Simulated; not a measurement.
# Sr2GaTaO6, a composed functional: a self-consistent calculation at fixed positions

Program: an electronic-structure code (development build), plane waves with its own PAW datasets. The cell is a known structure type with other elements put in, at an estimated volume, with no exact symmetry. It was generated, and needn't be a real material.

## Input

Lengths are in Å, energies in eV and positions fractional. Keys for the starting density, mixing and convergence are left out.

```yaml
crystal:
  lattice:
    - [0.04115986, 5.58968186, 0.0374709]
    - [5.52873109, 0.04115986, -0.00774504]
    - [2.79042858, 2.78889102, -3.85392444]
  atoms:
    - { symbol: Sr, position: [0.745819, 0.256496, 0.497811] }
    - { symbol: Sr, position: [0.246093, 0.76685, 0.493979] }
    - { symbol: Ga, position: [0.012523, 0.986339, 0.996244] }
    - { symbol: Ta, position: [0.497822, 0.494627, 0.003636] }
    - { symbol: O, position: [0.261772, 0.253765, 0.511627] }
    - { symbol: O, position: [0.760984, 0.760062, 0.487093] }
    - { symbol: O, position: [0.228259, 0.269995, 0.994758] }
    - { symbol: O, position: [0.275846, 0.772547, 0.998383] }
    - { symbol: O, position: [0.768735, 0.743424, 0.001393] }
    - { symbol: O, position: [0.734205, 0.243692, 0.995813] }
kpoints:
  mp_grid: { grid: [4, 4, 5], shift: [0.0, 0.5, 0.5] }
magnetization:
  spin_polarized: false
scf:
  occupations: { method: fermi_dirac }
  lower_state_search: "off"
hamiltonian:
  pseudopotentials: { kind: paw }
  xc: { exchange: { rpbe: 0.27, b88: 0.73 }, correlation: pbesol }
basis:
  ecutwfc: 420
```

## Result

- Free energy: -24332.1340 eV per cell, -2433.2134 eV per atom (its zero depends on the PAW datasets)
- Energy extrapolated to zero smearing: -24332.1340 eV per cell
- Valence electrons: 82
- k-points at the start of the run: 40
- Spin: not polarised

Electrons near each atom are the smooth valence density's integral over a sphere (radii in Å: Sr 1.40, Ga 1.40, Ta 1.40, O 0.95). The spheres may overlap, only waves up to 11 Å⁻¹ are summed, and the values aren't ionic charges.

| Atom | Electrons |
|---|---|
| Sr 1 | 8.07 |
| Sr 2 | 8.07 |
| Ga 3 | 13.39 |
| Ta 4 | 12.07 |
| O 5 | 5.81 |
| O 6 | 5.79 |
| O 7 | 5.77 |
| O 8 | 5.83 |
| O 9 | 5.78 |
| O 10 | 5.80 |

Long-wave Fourier components of the smooth valence density, as its integral over the cell times exp(-iG·r), in electrons:

| h k l | d, Å | Re | Im |
|---|---|---|---|
| 1 0 0 | 4.560 | 1.41 | -0.87 |
| 0 1 1 | 4.504 | 2.21 | 1.03 |
| 1 0 1 | 4.502 | 2.34 | -0.51 |
| 0 1 0 | 4.492 | 2.24 | 0.57 |
| 1 1 1 | 3.960 | 16.2 | -0.80 |
| 1 -1 0 | 3.901 | 16.3 | -3.01 |
| 0 0 1 | 3.869 | 16.6 | 0.01 |
| 2 0 1 | 2.794 | 14.8 | -1.56 |
| 1 1 0 | 2.778 | 14.1 | 0.54 |
| 0 2 1 | 2.764 | 14.2 | 1.57 |
| 1 -1 -1 | 2.763 | 13.9 | -0.40 |
| 1 1 2 | 2.757 | 14.1 | 1.12 |
| 1 -1 1 | 2.731 | 13.7 | -0.03 |
| 2 1 1 | 2.394 | -1.32 | -0.24 |

This state isn't known to be the ground state.
